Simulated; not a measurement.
# YPd2SnGd3H6, PBE: a self-consistent calculation at fixed positions

Program: an electronic-structure code (development build), plane waves with its own PAW datasets. The cell is a stack of two films. It was generated, and needn't be a real material.

## Input

Lengths are in Å, energies in eV and positions fractional. Keys for the starting density, mixing and convergence are left out.

```yaml
crystal:
  lattice:
    - [4.511359, 0.044922, -0.027109]
    - [2.216776, -3.601498, -0.076294]
    - [-0.081429, 0.217613, 13.473073]
  atoms:
    - { symbol: "Y", position: [0.883463, 0.189709, 0.142476] }
    - { symbol: Pd, position: [0.547573, 0.848321, 0.050332] }
    - { symbol: Pd, position: [0.211784, 0.50791, 0.239904] }
    - { symbol: Sn, position: [0.551034, 0.851423, 0.331954] }
    - { symbol: Gd, position: [0.440353, 0.886508, 0.503496] }
    - { symbol: Gd, position: [0.777658, 0.233296, 0.688396] }
    - { symbol: Gd, position: [0.11051, 0.557536, 0.876728] }
    - { symbol: H, position: [0.761211, 0.23034, 0.549854] }
    - { symbol: H, position: [0.106581, 0.551901, 0.734228] }
    - { symbol: H, position: [0.435017, 0.887776, 0.925683] }
    - { symbol: H, position: [0.11531, 0.55319, 0.459795] }
    - { symbol: H, position: [0.444239, 0.89231, 0.642828] }
    - { symbol: H, position: [0.780628, 0.218142, 0.830446] }
kpoints:
  mp_grid: { grid: [5, 5, 2], shift: [0.5, 0.5, 0.0] }
magnetization:
  spin_polarized: false
scf:
  occupations: { method: fermi_dirac }
  lower_state_search: "off"
hamiltonian:
  pseudopotentials: { kind: paw }
  xc: pbe
basis:
  ecutwfc: 420
```

## Result

- Free energy: -51890.7533 eV per cell, -3991.5964 eV per atom (its zero depends on the PAW datasets)
- Energy extrapolated to zero smearing: -51889.5260 eV per cell
- Valence electrons: 121
- k-points at the start of the run: 26
- Spin: not polarised

Electrons near each atom are the smooth valence density's integral over a sphere (radii in Å: Y 1.40, Pd 1.40, Sn 1.40, Gd 1.40, H 0.66). The spheres may overlap, only waves up to 11 Å⁻¹ are summed, and the values aren't ionic charges.

| Atom | Electrons |
|---|---|
| Y 1 | 8.94 |
| Pd 2 | 17.34 |
| Pd 3 | 17.34 |
| Sn 4 | 12.51 |
| Gd 5 | 16.14 |
| Gd 6 | 15.95 |
| Gd 7 | 15.82 |
| H 8 | 0.70 |
| H 9 | 0.69 |
| H 10 | 0.65 |
| H 11 | 0.58 |
| H 12 | 0.70 |
| H 13 | 0.69 |

Long-wave Fourier components of the smooth valence density, as its integral over the cell times exp(-iG·r), in electrons:

| h k l | d, Å | Re | Im |
|---|---|---|---|
| 0 0 1 | 13.466 | 4.92 | -11.3 |
| 0 0 2 | 6.733 | -6.05 | -5.76 |
| 0 0 3 | 4.489 | -1.72 | 5.19 |
| 1 0 0 | 3.865 | -14.1 | -1.98 |
| 1 1 0 | 3.793 | -14.9 | -4.39 |
| 1 0 1 | 3.722 | 0.40 | 11.6 |
| 1 0 -1 | 3.708 | 23.8 | -14.5 |
| 1 1 -1 | 3.678 | -3.56 | -3.47 |
| 1 1 1 | 3.625 | -8.45 | 26.8 |
| 0 1 0 | 3.622 | 1.36 | 13.3 |
| 0 1 -1 | 3.527 | -25.4 | 4.79 |
| 0 1 1 | 3.469 | 2.48 | 0.89 |
| 0 0 4 | 3.367 | 6.78 | -2.70 |
| 1 0 2 | 3.363 | -4.67 | 4.15 |

This state isn't known to be the ground state.
